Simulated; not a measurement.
# MnHC3O3, PBE: a self-consistent calculation at fixed positions

Program: an electronic-structure code (development build), plane waves with its own PAW datasets. The system is an isolated atom, molecule or cluster in a periodic box.

## Input

Lengths are in Å, energies in eV and positions fractional. Keys for the starting density, mixing and convergence are left out.

```yaml
crystal:
  lattice:
    - [12.461937, 0.0, 0.0]
    - [0.0, 11.56537, 0.0]
    - [0.0, 0.0, 13.347607]
  atoms:
    - { symbol: Mn, position: [0.57753116, 0.483186336, 0.513617835], spin: 4.5 }
    - { symbol: H, position: [0.639851297, 0.360665474, 0.5139317] }
    - { symbol: C, position: [0.422310605, 0.457079634, 0.534644867] }
    - { symbol: O, position: [0.33471762, 0.437777609, 0.540509719] }
    - { symbol: C, position: [0.60144823, 0.559754937, 0.388913497] }
    - { symbol: O, position: [0.609355939, 0.604969658, 0.312507677] }
    - { symbol: C, position: [0.631462776, 0.57921154, 0.617372875] }
    - { symbol: O, position: [0.66528238, 0.639334526, 0.687492323] }
kpoints:
  mp_grid: { grid: [1, 1, 1], shift: [0.0, 0.0, 0.0] }
magnetization:
  spin_polarized: true
scf:
  occupations: { method: fermi_dirac, width: 0.0235 }
hamiltonian:
  pseudopotentials: { kind: paw }
  xc: pbe
basis:
  ecutwfc: 420
```

## Result

- Free energy: -6363.7323 eV per cell, -795.4665 eV per atom (its zero depends on the PAW datasets)
- Energy extrapolated to zero smearing: -6363.7322 eV per cell
- Valence electrons: 46
- k-points at the start of the run: 1
- Spin: collinear
- Total spin moment of the cell: about 4.0 μB

Electrons near each atom are the smooth valence density's integral over a sphere (radii in Å: Mn 1.40, H 0.66, C 1.06, O 0.95). The spheres may overlap, only waves up to 11 Å⁻¹ are summed, and the values aren't ionic charges. The spin moments are the program's own, from other spheres that don't overlap.

| Atom | Electrons | Spin moment, μB |
|---|---|---|
| Mn 1 | 15.08 | 2.11 |
| H 2 | 0.66 | 0.01 |
| C 3 | 4.98 | 0.01 |
| O 4 | 6.02 | 0.05 |
| C 5 | 4.84 | 0.00 |
| O 6 | 5.96 | 0.05 |
| C 7 | 4.41 | 0.00 |
| O 8 | 5.79 | 0.06 |

Long-wave Fourier components of the smooth valence density, as its integral over the cell times exp(-iG·r), in electrons:

| h k l | d, Å | Re | Im |
|---|---|---|---|
| 0 0 1 | 13.348 | -35.3 | 3.83 |
| 1 0 0 | 12.462 | -33.1 | 14.8 |
| 0 1 0 | 11.565 | -39.4 | 5.77 |
| 1 0 1 | 9.109 | 25.4 | -8.93 |
| 1 0 -1 | 9.109 | 26.8 | -7.05 |
| 0 1 1 | 8.741 | 31.2 | -2.56 |
| 0 1 -1 | 8.741 | 31.6 | 2.59 |
| 1 1 0 | 8.477 | 19.7 | -14.8 |
| 1 -1 0 | 8.477 | 38.1 | -7.90 |
| 1 1 1 | 7.156 | -20.1 | 4.73 |
| 1 1 -1 | 7.156 | -17.6 | 7.98 |
| 1 -1 1 | 7.156 | -27.7 | 9.51 |
| 1 -1 -1 | 7.156 | -28.9 | 3.76 |
| 0 0 2 | 6.674 | 15.5 | -6.79 |

This state isn't known to be the ground state.
